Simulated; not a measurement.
# Cs2Li2Cl6, PBE: a self-consistent calculation at fixed positions

Program: an electronic-structure code (development build), plane waves with its own PAW datasets. The cell is a known structure type with other elements put in, at an estimated volume. It was generated, and needn't be a real material.

## Input

Lengths are in Å, energies in eV and positions fractional. Keys for the starting density, mixing and convergence are left out.

```yaml
crystal:
  lattice:
    - [7.304366, 0.0, 0.0]
    - [-3.652183, 6.325768, 0.0]
    - [0.0, 0.0, 6.117314]
  atoms:
    - { symbol: Cs, position: [0.3333, 0.6667, 0.75] }
    - { symbol: Cs, position: [0.6666, 0.3333, 0.25] }
    - { symbol: Li, position: [0.0, 0.0, 0.0] }
    - { symbol: Li, position: [0.0, 0.0, 0.5] }
    - { symbol: Cl, position: [0.1545, 0.8455, 0.25] }
    - { symbol: Cl, position: [0.309, 0.1545, 0.75] }
    - { symbol: Cl, position: [0.1545, 0.309, 0.25] }
    - { symbol: Cl, position: [0.8455, 0.1545, 0.75] }
    - { symbol: Cl, position: [0.691, 0.8455, 0.25] }
    - { symbol: Cl, position: [0.8455, 0.691, 0.75] }
kpoints:
  mp_grid: { grid: [3, 3, 3], shift: [0.0, 0.0, 0.0] }
magnetization:
  spin_polarized: false
scf:
  occupations: { method: fermi_dirac }
  lower_state_search: "off"
hamiltonian:
  pseudopotentials: { kind: paw }
  xc: pbe
basis:
  ecutwfc: 420
```

## Result

- Free energy: -18241.8551 eV per cell, -1824.1855 eV per atom (its zero depends on the PAW datasets)
- Energy extrapolated to zero smearing: -18241.6296 eV per cell
- Valence electrons: 66
- k-points at the start of the run: 8
- Spin: not polarised

Electrons near each atom are the smooth valence density's integral over a sphere (radii in Å: Cs 1.40, Li 1.40, Cl 1.28). The spheres may overlap, only waves up to 11 Å⁻¹ are summed, and the values aren't ionic charges.

| Atom | Electrons |
|---|---|
| Cs 1 | 6.67 |
| Cs 2 | 6.67 |
| Li 3 | 2.86 |
| Li 4 | 2.86 |
| Cl 5 | 6.11 |
| Cl 6 | 6.11 |
| Cl 7 | 6.11 |
| Cl 8 | 6.11 |
| Cl 9 | 6.11 |
| Cl 10 | 6.11 |

Long-wave Fourier components of the smooth valence density, as its integral over the cell times exp(-iG·r), in electrons:

| h k l | d, Å | Re | Im |
|---|---|---|---|
| 0 1 0 | 6.326 | 7.60 | 0.00 |
| 1 0 0 | 6.326 | 7.60 | 0.00 |
| 1 -1 0 | 6.326 | 7.60 | 0.00 |
| 0 1 1 | 4.397 | -1.56 | 0.00 |
| 0 1 -1 | 4.397 | 1.56 | 0.00 |
| 1 0 1 | 4.397 | 1.56 | 0.00 |
| 1 0 -1 | 4.397 | -1.56 | 0.00 |
| 1 -1 1 | 4.397 | -1.56 | 0.00 |
| 1 -1 -1 | 4.397 | 1.56 | 0.00 |
| 1 1 0 | 3.652 | 3.96 | 0.00 |
| 1 -2 0 | 3.652 | 3.96 | 0.00 |
| 2 -1 0 | 3.652 | 3.96 | 0.01 |
| 0 2 0 | 3.163 | -10.6 | 0.00 |
| 2 0 0 | 3.163 | -10.6 | 0.00 |

This state isn't known to be the ground state.
